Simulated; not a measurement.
# Co2F6, PBE with spin-orbit coupling: a self-consistent calculation at fixed positions

Program: an electronic-structure code (development build), plane waves with its own PAW datasets. The cell matches entry 2310597 of the Crystallography Open Database, at 1.008 times its volume per atom.

## Input

Lengths are in Å, energies in eV and positions fractional. Keys for the starting density, mixing and convergence are left out.

```yaml
crystal:
  lattice:
    - [5.293305, 0.0, 0.0]
    - [-2.408038, 4.437833, 0.0]
    - [-2.408038, 1.565591, 4.152502]
  atoms:
    - { symbol: Co, position: [0.0, 0.0, 0.0], spin: 3, spin_axis: [1.0, 0.0, 0.0] }
    - { symbol: Co, position: [0.5, 0.5, 0.5], spin: 3, spin_axis: [1.0, 0.0, 0.0] }
    - { symbol: F, position: [0.75, 0.65, 0.25] }
    - { symbol: F, position: [0.75, 0.85, 0.65] }
    - { symbol: F, position: [0.75, 0.25, 0.85] }
    - { symbol: F, position: [0.25, 0.35, 0.75] }
    - { symbol: F, position: [0.25, 0.15, 0.35] }
    - { symbol: F, position: [0.25, 0.75, 0.15] }
kpoints:
  mp_grid: { grid: [4, 4, 4], shift: [0.0, 0.0, 0.0] }
magnetization:
  noncollinear: true
  spin_orbit: true
scf:
  occupations: { method: fermi_dirac }
hamiltonian:
  pseudopotentials: { kind: paw_fr }
  xc: pbe
basis:
  ecutwfc: 420
```

## Result

- Free energy: -15100.4996 eV per cell, -1887.5624 eV per atom (its zero depends on the PAW datasets)
- Energy extrapolated to zero smearing: -15100.3818 eV per cell
- Valence electrons: 76
- k-points at the start of the run: 24
- Spin: spinor wavefunctions
- Total spin moment of the cell: about (2.2, -2.7, -1.9) μB

Electrons near each atom are the smooth valence density's integral over a sphere (radii in Å: Co 1.39, F 0.96). The spheres may overlap, only waves up to 11 Å⁻¹ are summed, and the values aren't ionic charges. The spin moments are the program's own, under a smooth weight round each atom that overlaps its neighbours', so an atom can show some of a neighbour's spin and they needn't add up to the total.

| Atom | Electrons | Spin moment (x, y, z), μB |
|---|---|---|
| Co 1 | 17.30 | 0.86, 0.19, -2.58 |
| Co 2 | 17.30 | 0.86, -2.35, 1.09 |
| F 3 | 6.72 | 0.15, -0.18, -0.13 |
| F 4 | 6.72 | 0.14, -0.19, -0.13 |
| F 5 | 6.72 | 0.15, -0.18, -0.13 |
| F 6 | 6.72 | 0.15, -0.18, -0.13 |
| F 7 | 6.72 | 0.14, -0.19, -0.13 |
| F 8 | 6.72 | 0.15, -0.18, -0.13 |

Long-wave Fourier components of the smooth valence density, as its integral over the cell times exp(-iG·r), in electrons:

| h k l | d, Å | Re | Im |
|---|---|---|---|
| 1 0 -1 | 3.650 | 33.9 | 0.00 |
| 1 -1 0 | 3.650 | 33.9 | 0.00 |
| 0 1 1 | 3.650 | 33.9 | 0.00 |
| 1 0 1 | 2.641 | 16.7 | 0.00 |
| 1 1 0 | 2.641 | 16.7 | 0.00 |
| 2 -1 -1 | 2.641 | 16.7 | 0.00 |
| 0 1 -1 | 2.525 | 9.57 | 0.00 |
| 1 -1 -2 | 2.525 | 9.57 | 0.00 |
| 1 -2 -1 | 2.525 | 9.57 | 0.00 |
| 2 0 0 | 2.209 | -5.75 | 0.00 |
| 1 1 -1 | 2.192 | 18.5 | 0.00 |
| 1 -1 1 | 2.192 | -18.5 | 0.00 |
| 0 1 2 | 2.192 | 18.5 | 0.00 |
| 0 2 1 | 2.192 | -18.5 | 0.00 |

This state isn't known to be the ground state.
